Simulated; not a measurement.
# CsCl, PBE0: a self-consistent calculation at fixed positions

Program: an electronic-structure code (development build), plane waves with its own PAW datasets. The cell is strained, with displaced atoms. It was generated, and needn't be a real material.

## Input

Lengths are in Å, energies in eV and positions fractional. Keys for the starting density, mixing and convergence are left out.

```yaml
crystal:
  lattice:
    - [-0.025922, 3.510241, 3.485443]
    - [3.43075, 0.026847, 3.432674]
    - [3.44478, 3.471503, 0.012816]
  atoms:
    - { symbol: Cs, position: [0.967738, 0.055369, 0.017953] }
    - { symbol: Cl, position: [0.457751, 0.539408, 0.468877] }
kpoints:
  mp_grid: { grid: [3, 3, 3], shift: [0, 0, 0] }
magnetization:
  spin_polarized: false
scf:
  occupations: { method: fermi_dirac }
hamiltonian:
  pseudopotentials: { kind: paw }
  xc: pbe0
basis:
  ecutwfc: 420
```

## Result

The hybrid ran on the mesh above. Its free energy and density were then corrected to a 5×5×5 mesh, by adding the change that a PBE run showed between the two meshes.

- Free energy: -6759.1130 eV per cell, -3379.5565 eV per atom (its zero depends on the PAW datasets)
- Valence electrons: 16
- k-points at the start of the run: 14
- Spin: not polarised

Electrons near each atom are the smooth valence density's integral over a sphere (radii in Å: Cs 1.40, Cl 1.28). The spheres may overlap, only waves up to 11 Å⁻¹ are summed, and the values aren't ionic charges.

| Atom | Electrons |
|---|---|
| Cs 1 | 6.70 |
| Cl 2 | 6.24 |

Long-wave Fourier components of the smooth valence density, as its integral over the cell times exp(-iG·r), in electrons:

| h k l | d, Å | Re | Im |
|---|---|---|---|
| 1 0 0 | 4.041 | -0.16 | -0.35 |
| 1 1 1 | 4.000 | -0.28 | -2.24 |
| 0 0 1 | 3.981 | -0.18 | -1.48 |
| 0 1 0 | 3.959 | -0.38 | -0.38 |
| 1 0 1 | 3.477 | 7.78 | 2.29 |
| 1 1 0 | 3.452 | 8.13 | -0.48 |
| 0 1 1 | 3.450 | 7.75 | -1.93 |
| 2 1 1 | 2.473 | 3.99 | 1.05 |
| 1 0 -1 | 2.455 | 4.09 | 0.71 |
| 1 -1 0 | 2.453 | 3.61 | 2.11 |
| 1 1 2 | 2.445 | 3.82 | 0.35 |
| 0 1 -1 | 2.427 | 3.77 | -1.41 |
| 1 2 1 | 2.426 | 3.75 | -1.03 |
| 2 0 1 | 2.109 | -0.34 | -0.82 |

This state isn't known to be the ground state.
